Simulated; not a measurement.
# ScCo, a composed functional: a self-consistent calculation at fixed positions

Program: an electronic-structure code (development build), plane waves with its own PAW datasets. The cell is a known structure type with other elements put in, then strained and with its atoms displaced. It was generated, and needn't be a real material.

## Input

Lengths are in Å, energies in eV and positions fractional. Keys for the starting density, mixing and convergence are left out.

```yaml
crystal:
  lattice:
    - [3.111647, 0.00412, 0.023541]
    - [0.00412, 3.174157, -0.021874]
    - [0.023541, -0.021874, 3.164105]
  atoms:
    - { symbol: Sc, position: [0.5348, 0.42246, 0.497663] }
    - { symbol: Co, position: [0.000312, 0.909672, 0.983675], spin: 3.0 }
kpoints:
  mp_grid: { grid: [6, 6, 6], shift: [0, 0, 0] }
magnetization:
  spin_polarized: true
scf:
  occupations: { method: fermi_dirac }
hamiltonian:
  pseudopotentials: { kind: paw }
  xc: { exchange: pbesol, correlation: pbesol, exx: { coeff: 0.265 } }
basis:
  ecutwfc: 420
```

## Result

- Free energy: -7221.0134 eV per cell, -3610.5067 eV per atom (its zero depends on the PAW datasets)
- Energy extrapolated to zero smearing: -7221.0114 eV per cell
- Valence electrons: 28
- k-points at the start of the run: 112
- Spin: collinear
- Total spin moment of the cell: about 0.3 μB

Electrons near each atom are the smooth valence density's integral over a sphere (radii in Å: Sc 1.40, Co 1.39). The spheres may overlap, only waves up to 11 Å⁻¹ are summed, and the values aren't ionic charges. The spin moments are the program's own, from other spheres that don't overlap.

| Atom | Electrons | Spin moment, μB |
|---|---|---|
| Sc 1 | 9.70 | -0.51 |
| Co 2 | 16.71 | 1.55 |

Long-wave Fourier components of the smooth valence density, as its integral over the cell times exp(-iG·r), in electrons:

| h k l | d, Å | Re | Im |
|---|---|---|---|
| 0 1 0 | 3.174 | 5.13 | 3.91 |
| 0 0 1 | 3.164 | 6.33 | 1.24 |
| 1 0 0 | 3.111 | 6.54 | 1.40 |
| 0 1 -1 | 2.256 | 13.6 | 6.86 |
| 1 0 1 | 2.235 | 15.0 | 0.12 |
| 0 1 1 | 2.225 | 12.2 | 8.70 |
| 1 1 0 | 2.225 | 13.3 | 6.82 |
| 1 -1 0 | 2.219 | 12.3 | -8.60 |
| 1 0 -1 | 2.202 | 14.7 | -2.13 |
| 1 -1 1 | 1.834 | 5.12 | -1.69 |
| 1 1 1 | 1.821 | 3.48 | 4.44 |
| 1 1 -1 | 1.819 | 4.42 | 3.02 |
| 1 -1 -1 | 1.799 | 4.18 | -3.11 |
| 0 2 0 | 1.587 | 4.71 | 9.09 |

This state isn't known to be the ground state.
